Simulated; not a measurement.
# TeRb2Cl6, a composed functional: a self-consistent calculation at fixed positions

Program: an electronic-structure code (development build), plane waves with its own PAW datasets. The cell is strained, with displaced atoms. It was generated, and needn't be a real material.

## Input

Lengths are in Å, energies in eV and positions fractional. Keys for the starting density, mixing and convergence are left out.

```yaml
crystal:
  lattice:
    - [-0.026288, 5.23933, 5.137798]
    - [5.179011, 0.025004, 5.086506]
    - [5.151323, 5.16035, 0.052692]
  atoms:
    - { symbol: Te, position: [0.001868, 0.991325, 0.993289] }
    - { symbol: Rb, position: [0.272698, 0.24956, 0.233834] }
    - { symbol: Rb, position: [0.748142, 0.750378, 0.740591] }
    - { symbol: Cl, position: [0.758837, 0.236068, 0.24962] }
    - { symbol: Cl, position: [0.248759, 0.758531, 0.22871] }
    - { symbol: Cl, position: [0.248521, 0.757489, 0.764856] }
    - { symbol: Cl, position: [0.744009, 0.258844, 0.77817] }
    - { symbol: Cl, position: [0.256738, 0.277375, 0.714153] }
    - { symbol: Cl, position: [0.746848, 0.767395, 0.238266] }
kpoints:
  mp_grid: { grid: [3, 3, 3], shift: [0.0, 0.0, 0.0] }
magnetization:
  spin_polarized: false
scf:
  occupations: { method: tetrahedron }
  lower_state_search: "off"
hamiltonian:
  pseudopotentials: { kind: paw }
  xc: { exchange: r2scan, correlation: pbesol }
basis:
  ecutwfc: 500
```

## Result

- Free energy: -20105.8199 eV per cell, -2233.9800 eV per atom (its zero depends on the PAW datasets)
- Valence electrons: 76
- k-points at the start of the run: 14
- Spin: not polarised

Electrons near each atom are the smooth valence density's integral over a sphere (radii in Å: Te 1.40, Rb 1.40, Cl 1.28). The spheres may overlap, only waves up to 11 Å⁻¹ are summed, and the values aren't ionic charges.

| Atom | Electrons |
|---|---|
| Te 1 | 13.87 |
| Rb 2 | 7.45 |
| Rb 3 | 7.45 |
| Cl 4 | 6.23 |
| Cl 5 | 6.24 |
| Cl 6 | 6.27 |
| Cl 7 | 6.26 |
| Cl 8 | 6.19 |
| Cl 9 | 6.25 |

Long-wave Fourier components of the smooth valence density, as the integral over the cell of the density times exp(-iG·r), in electrons:

| h k l | d, Å | Re | Im |
|---|---|---|---|
| 1 0 0 | 6.007 | 12.1 | -0.13 |
| 1 1 1 | 5.967 | 16.9 | 0.77 |
| 0 1 0 | 5.927 | 13.7 | 0.58 |
| 0 0 1 | 5.885 | 15.0 | 0.40 |
| 1 0 1 | 5.186 | 10.8 | 0.96 |
| 0 1 1 | 5.178 | 10.7 | -0.31 |
| 1 1 0 | 5.085 | 10.8 | 2.71 |
| 1 -1 0 | 3.684 | 11.9 | -0.55 |
| 2 1 1 | 3.668 | 11.9 | 0.01 |
| 1 1 2 | 3.645 | 12.2 | 5.08 |
| 1 2 1 | 3.629 | 11.8 | 2.19 |
| 1 0 -1 | 3.627 | 11.7 | -0.46 |
| 0 1 -1 | 3.595 | 12.3 | 2.69 |
| 2 0 1 | 3.148 | 10.0 | 0.08 |

This state isn't known to be the ground state.
